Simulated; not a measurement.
# Sr4Pt12Al8, r2SCAN: a self-consistent calculation at fixed positions

Program: an electronic-structure code (development build), plane waves with its own PAW datasets. The cell is strained, with displaced atoms. It was generated, and needn't be a real material.

## Input

Lengths are in Å, energies in eV and positions fractional. Keys for the starting density, mixing and convergence are left out.

```yaml
crystal:
  lattice:
    - [8.358041, 4.937772, 3.687167]
    - [-2.797279, 4.847884, 3.824952]
    - [2.702536, -4.956909, 3.893372]
  atoms:
    - { symbol: Sr, position: [0.99616, 0.998082, 0.997814] }
    - { symbol: Sr, position: [0.023925, 0.502256, 0.475244] }
    - { symbol: Sr, position: [0.524266, 0.475488, 0.956478] }
    - { symbol: Sr, position: [0.506894, 0.992184, 0.486138] }
    - { symbol: Pt, position: [0.259383, 0.00541, 0.265993] }
    - { symbol: Pt, position: [0.252823, 0.502917, 0.754603] }
    - { symbol: Pt, position: [0.753507, 0.488678, 0.232084] }
    - { symbol: Pt, position: [0.754524, 0.987012, 0.748384] }
    - { symbol: Pt, position: [0.258241, 0.231646, 0.002138] }
    - { symbol: Pt, position: [0.260181, 0.726702, 0.493779] }
    - { symbol: Pt, position: [0.755475, 0.73334, 0.988213] }
    - { symbol: Pt, position: [0.74977, 0.238479, 0.515884] }
    - { symbol: Pt, position: [0.004722, 0.512616, 0.012027] }
    - { symbol: Pt, position: [0.99307, 0.015877, 0.520983] }
    - { symbol: Pt, position: [0.503301, 0.990486, 0.001089] }
    - { symbol: Pt, position: [0.509337, 0.498702, 0.505937] }
    - { symbol: Al, position: [0.338135, 0.343381, 0.341129] }
    - { symbol: Al, position: [0.326395, 0.835441, 0.844701] }
    - { symbol: Al, position: [0.83454, 0.82332, 0.339873] }
    - { symbol: Al, position: [0.838718, 0.322561, 0.838326] }
    - { symbol: Al, position: [0.166968, 0.671938, 0.182465] }
    - { symbol: Al, position: [0.159355, 0.148795, 0.65694] }
    - { symbol: Al, position: [0.667331, 0.142444, 0.163144] }
    - { symbol: Al, position: [0.65914, 0.682926, 0.669277] }
kpoints:
  mp_grid: { grid: [2, 3, 3], shift: [0.0, 0.5, 0.5] }
magnetization:
  spin_polarized: false
scf:
  occupations: { method: fermi_dirac }
  lower_state_search: "off"
hamiltonian:
  pseudopotentials: { kind: paw }
  xc: r2scan
basis:
  ecutwfc: 500
```

## Result

- Free energy: -169009.5740 eV per cell, -7042.0656 eV per atom (its zero depends on the PAW datasets)
- Energy extrapolated to zero smearing: -169009.4424 eV per cell
- Valence electrons: 280
- k-points at the start of the run: 10
- Spin: not polarised

Electrons near each atom are the smooth valence density's integral over a sphere (radii in Å: Sr 1.40, Pt 1.40, Al 1.40). The spheres may overlap, only waves up to 11 Å⁻¹ are summed, and the values aren't ionic charges.

| Atom | Electrons |
|---|---|
| Sr 1 | 8.09 |
| Sr 2 | 8.11 |
| Sr 3 | 8.11 |
| Sr 4 | 8.10 |
| Pt 5 | 17.21 |
| Pt 6 | 17.17 |
| Pt 7 | 17.19 |
| Pt 8 | 17.30 |
| Pt 9 | 17.20 |
| Pt 10 | 17.32 |
| Pt 11 | 17.26 |
| Pt 12 | 17.23 |
| Pt 13 | 17.20 |
| Pt 14 | 17.32 |
| Pt 15 | 17.28 |
| Pt 16 | 17.23 |
| Al 17 | 2.77 |
| Al 18 | 2.68 |
| Al 19 | 2.64 |
| Al 20 | 2.82 |
| Al 21 | 2.56 |
| Al 22 | 2.64 |
| Al 23 | 2.59 |
| Al 24 | 2.73 |

Long-wave Fourier components of the smooth valence density, as its integral over the cell times exp(-iG·r), in electrons:

| h k l | d, Å | Re | Im |
|---|---|---|---|
| 1 0 0 | 9.769 | -1.73 | 2.22 |
| 0 0 1 | 6.156 | 0.26 | 3.67 |
| 0 1 0 | 6.045 | -0.41 | 0.16 |
| 1 0 1 | 6.002 | -2.97 | 2.16 |
| 1 1 0 | 5.992 | -0.66 | 1.46 |
| 0 1 -1 | 5.619 | -0.32 | 0.75 |
| 1 1 -1 | 4.923 | -37.7 | -10.7 |
| 2 0 0 | 4.884 | -37.4 | 1.56 |
| 1 -1 1 | 4.820 | -37.7 | -1.81 |
| 1 0 -1 | 4.664 | 5.20 | 4.04 |
| 1 -1 0 | 4.572 | -0.45 | 1.06 |
| 2 1 0 | 4.504 | 0.33 | 7.35 |
| 2 0 1 | 4.468 | 0.58 | 0.39 |
| 1 1 1 | 3.857 | -124 | 4.73 |

This state isn't known to be the ground state.
